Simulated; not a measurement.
# TaSe2Pb, PBE: a self-consistent calculation at fixed positions

Program: an electronic-structure code (development build), plane waves with its own PAW datasets. The cell is strained, with displaced atoms. It was generated, and needn't be a real material.

## Input

Lengths are in Å, energies in eV and positions fractional. Keys for the starting density, mixing and convergence are left out.

```yaml
crystal:
  lattice:
    - [3.370247, 0.132182, -0.065382]
    - [-1.57065, 2.915841, 0.004424]
    - [-0.177709, -0.088714, 9.328827]
  atoms:
    - { symbol: Ta, position: [0.357729, 0.685807, 0.497026] }
    - { symbol: Se, position: [0.974324, 0.945932, 0.306988] }
    - { symbol: Se, position: [0.011687, 0.041551, 0.675373] }
    - { symbol: Pb, position: [0.081929, 0.050639, 0.00026] }
kpoints:
  mp_grid: { grid: [6, 6, 2], shift: [0.5, 0.5, 0.0] }
magnetization:
  spin_polarized: false
scf:
  occupations: { method: fermi_dirac }
  lower_state_search: "off"
hamiltonian:
  pseudopotentials: { kind: paw }
  xc: pbe
basis:
  ecutwfc: 420
```

## Result

- Free energy: -32779.0755 eV per cell, -8194.7689 eV per atom (its zero depends on the PAW datasets)
- Energy extrapolated to zero smearing: -32779.0478 eV per cell
- Valence electrons: 59
- k-points at the start of the run: 36
- Spin: not polarised

Electrons near each atom are the smooth valence density's integral over a sphere (radii in Å: Ta 1.40, Se 1.40, Pb 1.40). The spheres may overlap, only waves up to 11 Å⁻¹ are summed, and the values aren't ionic charges.

| Atom | Electrons |
|---|---|
| Ta 1 | 11.26 |
| Se 2 | 15.20 |
| Se 3 | 15.25 |
| Pb 4 | 11.96 |

Long-wave Fourier components of the smooth valence density, as the integral over the cell of the density times exp(-iG·r), in electrons:

| h k l | d, Å | Re | Im |
|---|---|---|---|
| 0 0 1 | 9.323 | -11.3 | -0.93 |
| 0 0 2 | 4.661 | 1.86 | -1.69 |
| 0 0 3 | 3.107 | 21.8 | 3.09 |
| 1 0 0 | 3.028 | 24.1 | -7.89 |
| 0 1 0 | 2.975 | 25.1 | 4.46 |
| 1 0 -1 | 2.916 | -0.49 | 1.41 |
| 0 1 -1 | 2.848 | -4.77 | -7.65 |
| 1 0 1 | 2.845 | 3.77 | 0.75 |
| 1 -1 0 | 2.834 | 24.5 | 4.09 |
| 0 1 1 | 2.820 | 6.74 | -7.92 |
| 1 -1 -1 | 2.730 | 4.57 | -6.20 |
| 1 -1 1 | 2.694 | -2.09 | -6.89 |
| 1 0 -2 | 2.590 | -9.51 | -6.33 |
| 0 1 -2 | 2.527 | -4.29 | 3.50 |

This state isn't known to be the ground state.
